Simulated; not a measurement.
# MgRh6P4, a composed functional: a self-consistent calculation at fixed positions

Program: an electronic-structure code (development build), plane waves with its own PAW datasets. The cell is a known structure type with other elements put in, at an estimated volume. It was generated, and needn't be a real material.

## Input

Lengths are in Å, energies in eV and positions fractional. Keys for the starting density, mixing and convergence are left out.

```yaml
crystal:
  lattice:
    - [3.52162, 6.099624, 0.0]
    - [-3.52162, 6.099624, 0.0]
    - [0.0, 0.0, 3.498856]
  atoms:
    - { symbol: Mg, position: [0.0, 0.0, 0.0] }
    - { symbol: Rh, position: [0.5346, 0.9308, 0.0] }
    - { symbol: Rh, position: [0.9308, 0.5346, 0.0] }
    - { symbol: Rh, position: [0.5346, 0.5346, 0.0] }
    - { symbol: Rh, position: [0.1939, 0.6122, 0.5] }
    - { symbol: Rh, position: [0.6122, 0.1939, 0.5] }
    - { symbol: Rh, position: [0.1939, 0.1939, 0.5] }
    - { symbol: P, position: [0.3333, 0.3334, 0.0] }
    - { symbol: P, position: [0.8133, 0.3734, 0.5] }
    - { symbol: P, position: [0.3734, 0.8133, 0.5] }
    - { symbol: P, position: [0.8133, 0.8133, 0.5] }
kpoints:
  mp_grid: { grid: [3, 3, 5], shift: [0.0, 0.0, 0.5] }
magnetization:
  spin_polarized: false
scf:
  occupations: { method: fermi_dirac }
  lower_state_search: "off"
hamiltonian:
  pseudopotentials: { kind: paw }
  xc:
    exchange: { pbe: { weight: 1.0, kappa: 0.894, mu: 0.1486 } }
    correlation: lda
basis:
  ecutwfc: 420
```

## Result

- Free energy: -43370.5165 eV per cell, -3942.7742 eV per atom (its zero depends on the PAW datasets)
- Energy extrapolated to zero smearing: -43370.4254 eV per cell
- Valence electrons: 132
- k-points at the start of the run: 12
- Spin: not polarised

Electrons near each atom are the smooth valence density's integral over a sphere (radii in Å: Mg 1.40, Rh 1.40, P 1.39). The spheres may overlap, only waves up to 11 Å⁻¹ are summed, and the values aren't ionic charges.

| Atom | Electrons |
|---|---|
| Mg 1 | 8.92 |
| Rh 2 | 16.63 |
| Rh 3 | 16.63 |
| Rh 4 | 16.63 |
| Rh 5 | 16.67 |
| Rh 6 | 16.67 |
| Rh 7 | 16.67 |
| P 8 | 5.33 |
| P 9 | 5.15 |
| P 10 | 5.15 |
| P 11 | 5.15 |

Long-wave Fourier components of the smooth valence density, as its integral over the cell times exp(-iG·r), in electrons:

| h k l | d, Å | Re | Im |
|---|---|---|---|
| 0 1 0 | 6.100 | -9.55 | -4.62 |
| 1 0 0 | 6.100 | -9.55 | -4.62 |
| 1 1 0 | 6.100 | -9.55 | 4.62 |
| 1 2 0 | 3.522 | -8.25 | 0.00 |
| 1 -1 0 | 3.522 | -8.25 | 0.00 |
| 2 1 0 | 3.522 | -8.25 | 0.00 |
| 0 0 1 | 3.499 | 2.82 | 0.00 |
| 0 2 0 | 3.050 | 15.5 | -19.8 |
| 2 0 0 | 3.050 | 15.5 | -19.8 |
| 2 2 0 | 3.050 | 15.5 | 19.8 |
| 0 1 1 | 3.035 | -4.62 | 19.0 |
| 0 1 -1 | 3.035 | -4.62 | 19.0 |
| 1 0 1 | 3.035 | -4.62 | 19.0 |
| 1 0 -1 | 3.035 | -4.62 | 19.0 |

This state isn't known to be the ground state.
